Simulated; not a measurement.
# BiS4, r2SCAN: a self-consistent calculation at fixed positions

Program: an electronic-structure code (development build), plane waves with its own PAW datasets. The system is an isolated atom, molecule or cluster in a periodic box.

## Input

Lengths are in Å, energies in eV and positions fractional. Keys for the starting density, mixing and convergence are left out.

```yaml
crystal:
  lattice:
    - [14.501092, 0.0, 0.0]
    - [0.0, 14.597236, 0.0]
    - [0.0, 0.0, 13.604713]
  atoms:
    - { symbol: Bi, position: [0.507939663, 0.497919993, 0.50413001] }
    - { symbol: S, position: [0.503758915, 0.375992259, 0.596577473] }
    - { symbol: S, position: [0.621514853, 0.490073517, 0.403422527] }
    - { symbol: S, position: [0.514544019, 0.624007741, 0.593971934] }
    - { symbol: S, position: [0.378485147, 0.498922187, 0.419019895] }
kpoints:
  mp_grid: { grid: [1, 1, 1], shift: [0.0, 0.0, 0.0] }
magnetization:
  spin_polarized: false
scf:
  occupations: { method: fermi_dirac, width: 0.0126 }
  lower_state_search: "off"
hamiltonian:
  pseudopotentials: { kind: paw }
  xc: r2scan
total_charge: 1
basis:
  ecutwfc: 500
```

## Result

- Free energy: -16017.3352 eV per cell, -3203.4670 eV per atom (its zero depends on the PAW datasets)
- Energy extrapolated to zero smearing: -16017.3112 eV per cell
- Valence electrons: 38
- k-points at the start of the run: 1
- Spin: not polarised

Electrons near each atom are the smooth valence density's integral over a sphere (radii in Å: Bi 1.40, S 1.32). The spheres may overlap, only waves up to 11 Å⁻¹ are summed, and the values aren't ionic charges.

| Atom | Electrons |
|---|---|
| Bi 1 | 13.72 |
| S 2 | 5.18 |
| S 3 | 5.24 |
| S 4 | 5.14 |
| S 5 | 5.14 |

Long-wave Fourier components of the smooth valence density, as its integral over the cell times exp(-iG·r), in electrons:

| h k l | d, Å | Re | Im |
|---|---|---|---|
| 0 1 0 | 14.597 | -33.5 | -0.58 |
| 1 0 0 | 14.501 | -33.6 | 1.36 |
| 0 0 1 | 13.605 | -32.9 | 0.75 |
| 1 1 0 | 10.288 | 29.3 | -0.66 |
| 1 -1 0 | 10.288 | 29.4 | -1.60 |
| 0 1 1 | 9.952 | 29.1 | 1.45 |
| 0 1 -1 | 9.952 | 29.4 | -0.54 |
| 1 0 1 | 9.922 | 29.2 | -3.28 |
| 1 0 -1 | 9.922 | 29.3 | 1.26 |
| 1 1 1 | 8.206 | -25.7 | 0.75 |
| 1 1 -1 | 8.206 | -25.8 | 0.17 |
| 1 -1 1 | 8.206 | -26.0 | 1.99 |
| 1 -1 -1 | 8.206 | -25.7 | 0.42 |
| 0 2 0 | 7.299 | 23.2 | 1.04 |

This state isn't known to be the ground state.
